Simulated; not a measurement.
# Mg2Bi2Ca, r2SCAN: a self-consistent calculation at fixed positions

Program: an electronic-structure code (development build), plane waves with its own PAW datasets. The cell matches entry 7221203 of the Crystallography Open Database, at 0.995 times its volume per atom.

## Input

Lengths are in Å, energies in eV and positions fractional. Keys for the starting density, mixing and convergence are left out.

```yaml
crystal:
  lattice:
    - [4.72137996, 0.0, 0.0]
    - [-2.36068998, 4.08883483, 0.0]
    - [0.0, 0.0, 7.66600383]
  atoms:
    - { symbol: Mg, position: [0.3333, 0.6667, 0.6299] }
    - { symbol: Mg, position: [0.6667, 0.3333, 0.3701] }
    - { symbol: Bi, position: [0.3333, 0.6667, 0.2422] }
    - { symbol: Bi, position: [0.6667, 0.3333, 0.7578] }
    - { symbol: Ca, position: [0.0, 0.0, 0.0] }
kpoints:
  mp_grid: { grid: [5, 5, 3], shift: [0.0, 0.0, 0.5] }
magnetization:
  spin_polarized: false
scf:
  occupations: { method: fermi_dirac }
  lower_state_search: "off"
hamiltonian:
  pseudopotentials: { kind: paw }
  xc: r2scan
basis:
  ecutwfc: 500
```

## Result

- Free energy: -30500.0940 eV per cell, -6100.0188 eV per atom (its zero depends on the PAW datasets)
- Energy extrapolated to zero smearing: -30500.0939 eV per cell
- Valence electrons: 60
- k-points at the start of the run: 24
- Spin: not polarised

Electrons near each atom are the smooth valence density's integral over a sphere (radii in Å: Mg 1.40, Bi 1.40, Ca 1.40). The spheres may overlap, only waves up to 11 Å⁻¹ are summed, and the values aren't ionic charges.

| Atom | Electrons |
|---|---|
| Mg 1 | 8.85 |
| Mg 2 | 8.85 |
| Bi 3 | 13.09 |
| Bi 4 | 13.09 |
| Ca 5 | 8.35 |

Long-wave Fourier components of the smooth valence density, as its integral over the cell times exp(-iG·r), in electrons:

| h k l | d, Å | Re | Im |
|---|---|---|---|
| 0 0 1 | 7.666 | -2.53 | 0.00 |
| 1 -1 0 | 4.089 | -11.6 | 0.00 |
| 1 0 0 | 4.089 | -11.6 | 0.00 |
| 0 1 0 | 4.089 | -11.6 | 0.00 |
| 0 0 2 | 3.833 | -14.2 | 0.00 |
| 1 -1 1 | 3.608 | 18.0 | 0.00 |
| 1 -1 -1 | 3.608 | 4.21 | 0.00 |
| 0 1 1 | 3.608 | 18.0 | 0.00 |
| 0 1 -1 | 3.608 | 4.20 | 0.00 |
| 1 0 1 | 3.608 | 4.20 | 0.00 |
| 1 0 -1 | 3.608 | 18.0 | 0.00 |
| 1 -1 2 | 2.796 | 25.9 | 0.00 |
| 1 -1 -2 | 2.796 | -0.12 | 0.00 |
| 0 1 2 | 2.796 | 25.9 | 0.00 |

This state isn't known to be the ground state.
